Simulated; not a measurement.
# O2N4H8C2, a composed functional: a self-consistent calculation at fixed positions

Program: an electronic-structure code (development build), plane waves with its own PAW datasets. The cell is a known structure type with other elements put in, then strained and with its atoms displaced. It was generated, and needn't be a real material.

## Input

Lengths are in Å, energies in eV and positions fractional. Keys for the starting density, mixing and convergence are left out.

```yaml
crystal:
  lattice:
    - [5.680222, 0.017747, -0.025923]
    - [0.017747, 5.640856, -0.013687]
    - [-0.021777, -0.011498, 4.73008]
  atoms:
    - { symbol: O, position: [0.989755, 0.496478, 0.587674] }
    - { symbol: O, position: [0.501513, 0.011797, 0.412221] }
    - { symbol: "N", position: [0.142091, 0.652936, 0.189689] }
    - { symbol: "N", position: [0.650781, 0.85969, 0.82424] }
    - { symbol: "N", position: [0.857443, 0.368823, 0.174905] }
    - { symbol: "N", position: [0.346716, 0.147689, 0.811425] }
    - { symbol: H, position: [0.260879, 0.761202, 0.275553] }
    - { symbol: H, position: [0.760544, 0.762591, 0.724764] }
    - { symbol: H, position: [0.733453, 0.233631, 0.293653] }
    - { symbol: H, position: [0.2387, 0.23768, 0.733361] }
    - { symbol: H, position: [0.156271, 0.651296, 0.972691] }
    - { symbol: H, position: [0.647845, 0.879892, 0.027828] }
    - { symbol: H, position: [0.859378, 0.366712, 0.972548] }
    - { symbol: H, position: [0.368876, 0.138695, 0.036828] }
    - { symbol: C, position: [0.00811, 0.517381, 0.330495] }
    - { symbol: C, position: [0.49416, 0.996185, 0.684567] }
kpoints:
  mp_grid: { grid: [3, 3, 4], shift: [0.0, 0.5, 0.5] }
magnetization:
  spin_polarized: false
scf:
  occupations: { method: fermi_dirac }
  lower_state_search: "off"
hamiltonian:
  pseudopotentials: { kind: paw }
  xc:
    exchange: { pbe: { weight: 1.0, kappa: 0.698, mu: 0.1308 } }
    correlation: pbesol
basis:
  ecutwfc: 420
```

## Result

- Free energy: -3259.2476 eV per cell, -203.7030 eV per atom (its zero depends on the PAW datasets)
- Energy extrapolated to zero smearing: -3259.2476 eV per cell
- Valence electrons: 48
- k-points at the start of the run: 18
- Spin: not polarised

Electrons near each atom are the smooth valence density's integral over a sphere (radii in Å: O 0.95, N 1.02, H 0.66, C 1.06). The spheres may overlap, only waves up to 11 Å⁻¹ are summed, and the values aren't ionic charges.

| Atom | Electrons |
|---|---|
| O 1 | 6.01 |
| O 2 | 5.91 |
| N 3 | 5.74 |
| N 4 | 5.72 |
| N 5 | 5.46 |
| N 6 | 5.72 |
| H 7 | 0.98 |
| H 8 | 1.06 |
| H 9 | 0.68 |
| H 10 | 1.25 |
| H 11 | 0.91 |
| H 12 | 1.04 |
| H 13 | 1.07 |
| H 14 | 0.84 |
| C 15 | 5.80 |
| C 16 | 5.49 |

Long-wave Fourier components of the smooth valence density, as its integral over the cell times exp(-iG·r), in electrons:

| h k l | d, Å | Re | Im |
|---|---|---|---|
| 1 0 0 | 5.680 | 0.35 | 0.16 |
| 0 1 0 | 5.641 | 0.23 | 0.08 |
| 0 0 1 | 4.730 | -2.23 | 0.05 |
| 1 1 0 | 4.015 | -22.9 | 0.33 |
| 1 -1 0 | 3.990 | -22.5 | -1.26 |
| 1 0 -1 | 3.651 | 0.10 | 7.56 |
| 0 1 -1 | 3.633 | -0.46 | -7.41 |
| 1 0 1 | 3.618 | -0.24 | -7.12 |
| 0 1 1 | 3.616 | 0.88 | 8.07 |
| 1 1 -1 | 3.076 | 5.65 | 9.47 |
| 1 -1 -1 | 3.054 | 7.26 | -9.48 |
| 1 1 1 | 3.046 | 7.18 | -10.1 |
| 1 -1 1 | 3.045 | 6.15 | 10.5 |
| 2 0 0 | 2.840 | 6.36 | 0.34 |

This state isn't known to be the ground state.
